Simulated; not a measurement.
# Mo2Sn2O8, r2SCAN with spin-orbit coupling: a self-consistent calculation at fixed positions

Program: an electronic-structure code (development build), plane waves with its own PAW datasets. The cell is a known structure type with other elements put in, at an estimated volume. It was generated, and needn't be a real material.

## Input

Lengths are in Å, energies in eV and positions fractional. Keys for the starting density, mixing and convergence are left out.

```yaml
crystal:
  lattice:
    - [5.053083, 0.0, 0.0]
    - [0.0, 6.171688, 0.0]
    - [-0.028589, 0.0, 5.265973]
  atoms:
    - { symbol: Mo, position: [0.0, 0.8119, 0.25] }
    - { symbol: Mo, position: [0.0, 0.1881, 0.75] }
    - { symbol: Sn, position: [0.5, 0.69182, 0.75] }
    - { symbol: Sn, position: [0.5, 0.30818, 0.25] }
    - { symbol: O, position: [0.2538, 0.6236, 0.4014] }
    - { symbol: O, position: [0.7462, 0.6236, 0.0986] }
    - { symbol: O, position: [0.7462, 0.3764, 0.5986] }
    - { symbol: O, position: [0.2538, 0.3764, 0.9014] }
    - { symbol: O, position: [0.7835, 0.895, 0.5603] }
    - { symbol: O, position: [0.2165, 0.895, 0.9397] }
    - { symbol: O, position: [0.2165, 0.105, 0.4397] }
    - { symbol: O, position: [0.7835, 0.105, 0.0603] }
kpoints:
  mp_grid: { grid: [4, 3, 4], shift: [0.0, 0.0, 0.5] }
magnetization:
  noncollinear: true
  spin_orbit: true
scf:
  occupations: { method: fermi_dirac, width: 0.0242 }
hamiltonian:
  pseudopotentials: { kind: paw_fr }
  xc: r2scan
basis:
  ecutwfc: 500
```

## Result

- Free energy: -26528.2102 eV per cell, -2210.6842 eV per atom (its zero depends on the PAW datasets)
- Energy extrapolated to zero smearing: -26528.2098 eV per cell
- Valence electrons: 104
- k-points at the start of the run: 16
- Spin: spinor wavefunctions, with every site's spin moment under 0.01 μB

Electrons near each atom are the smooth valence density's integral over a sphere (radii in Å: Mo 1.40, Sn 1.40, O 0.95). The spheres may overlap, only waves up to 11 Å⁻¹ are summed, and the values aren't ionic charges.

| Atom | Electrons |
|---|---|
| Mo 1 | 12.86 |
| Mo 2 | 12.86 |
| Sn 3 | 12.12 |
| Sn 4 | 12.12 |
| O 5 | 5.67 |
| O 6 | 5.67 |
| O 7 | 5.67 |
| O 8 | 5.67 |
| O 9 | 5.67 |
| O 10 | 5.67 |
| O 11 | 5.67 |
| O 12 | 5.67 |

Long-wave Fourier components of the smooth valence density, as its integral over the cell times exp(-iG·r), in electrons:

| h k l | d, Å | Re | Im |
|---|---|---|---|
| 0 1 0 | 6.172 | 2.16 | 0.00 |
| 1 0 0 | 5.053 | 3.64 | 0.00 |
| 0 1 1 | 4.006 | 2.83 | 0.00 |
| 0 1 -1 | 4.006 | -2.83 | 0.00 |
| 1 1 0 | 3.910 | 17.6 | 0.00 |
| 1 -1 0 | 3.910 | 17.6 | 0.00 |
| 1 1 -1 | 3.146 | -29.2 | 0.00 |
| 1 -1 -1 | 3.146 | 29.2 | 0.00 |
| 1 1 1 | 3.133 | 28.7 | 0.00 |
| 1 -1 1 | 3.133 | -28.7 | 0.00 |
| 0 2 0 | 3.086 | -18.4 | 0.00 |
| 0 2 1 | 2.662 | 3.55 | 0.00 |
| 0 2 -1 | 2.662 | -3.55 | 0.00 |
| 1 2 0 | 2.634 | 2.24 | 0.00 |

A later search on this cell and these settings reached a state 3.9 meV per atom lower, so the state above isn't the ground state.
